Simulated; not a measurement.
# SmS2Rb, PBE: a self-consistent calculation at fixed positions

Program: an electronic-structure code (development build), plane waves with its own PAW datasets. The cell is strained, with displaced atoms. It was generated, and needn't be a real material.

## Input

Lengths are in Å, energies in eV and positions fractional. Keys for the starting density, mixing and convergence are left out.

```yaml
crystal:
  lattice:
    - [2.118061, 3.692161, -0.011502]
    - [-2.095435, 3.679098, 0.013638]
    - [-0.053821, -2.454816, 7.777077]
  atoms:
    - { symbol: Sm, position: [0.504157, 0.522745, 0.497177] }
    - { symbol: S, position: [0.224612, 0.243486, 0.695299] }
    - { symbol: S, position: [0.811874, 0.775449, 0.340433] }
    - { symbol: Rb, position: [0.020383, 0.964207, 0.985234] }
kpoints:
  mp_grid: { grid: [5, 5, 3], shift: [0.5, 0.0, 0.5] }
magnetization:
  spin_polarized: false
scf:
  occupations: { method: fermi_dirac }
  lower_state_search: "off"
hamiltonian:
  pseudopotentials: { kind: paw }
  xc: pbe
basis:
  ecutwfc: 420
```

## Result

- Free energy: -13318.4297 eV per cell, -3329.6074 eV per atom (its zero depends on the PAW datasets)
- Energy extrapolated to zero smearing: -13318.0368 eV per cell
- Valence electrons: 37
- k-points at the start of the run: 38
- Spin: not polarised

Electrons near each atom are the smooth valence density's integral over a sphere (radii in Å: Sm 1.40, S 1.32, Rb 1.40). The spheres may overlap, only waves up to 11 Å⁻¹ are summed, and the values aren't ionic charges.

| Atom | Electrons |
|---|---|
| Sm 1 | 13.67 |
| S 2 | 5.31 |
| S 3 | 5.38 |
| Rb 4 | 7.46 |

Long-wave Fourier components of the smooth valence density, as its integral over the cell times exp(-iG·r), in electrons:

| h k l | d, Å | Re | Im |
|---|---|---|---|
| 0 0 1 | 7.777 | -11.3 | 1.04 |
| 0 0 2 | 3.889 | 11.4 | 2.44 |
| 1 1 -1 | 3.640 | -4.21 | 1.87 |
| 1 0 0 | 3.618 | -3.05 | -0.62 |
| 0 1 0 | 3.610 | -4.26 | 2.54 |
| 1 1 0 | 3.515 | 8.46 | -0.09 |
| 1 0 -1 | 3.509 | 8.03 | -1.50 |
| 0 1 -1 | 3.471 | 8.28 | -1.26 |
| 1 1 -2 | 3.115 | 18.1 | -1.94 |
| 0 1 1 | 3.108 | 17.8 | -0.61 |
| 1 0 1 | 3.091 | 17.3 | -1.21 |
| 1 0 -2 | 2.898 | -1.62 | -0.38 |
| 1 1 1 | 2.893 | -0.83 | 0.96 |
| 0 1 -2 | 2.859 | -0.75 | 2.24 |

This state isn't known to be the ground state.
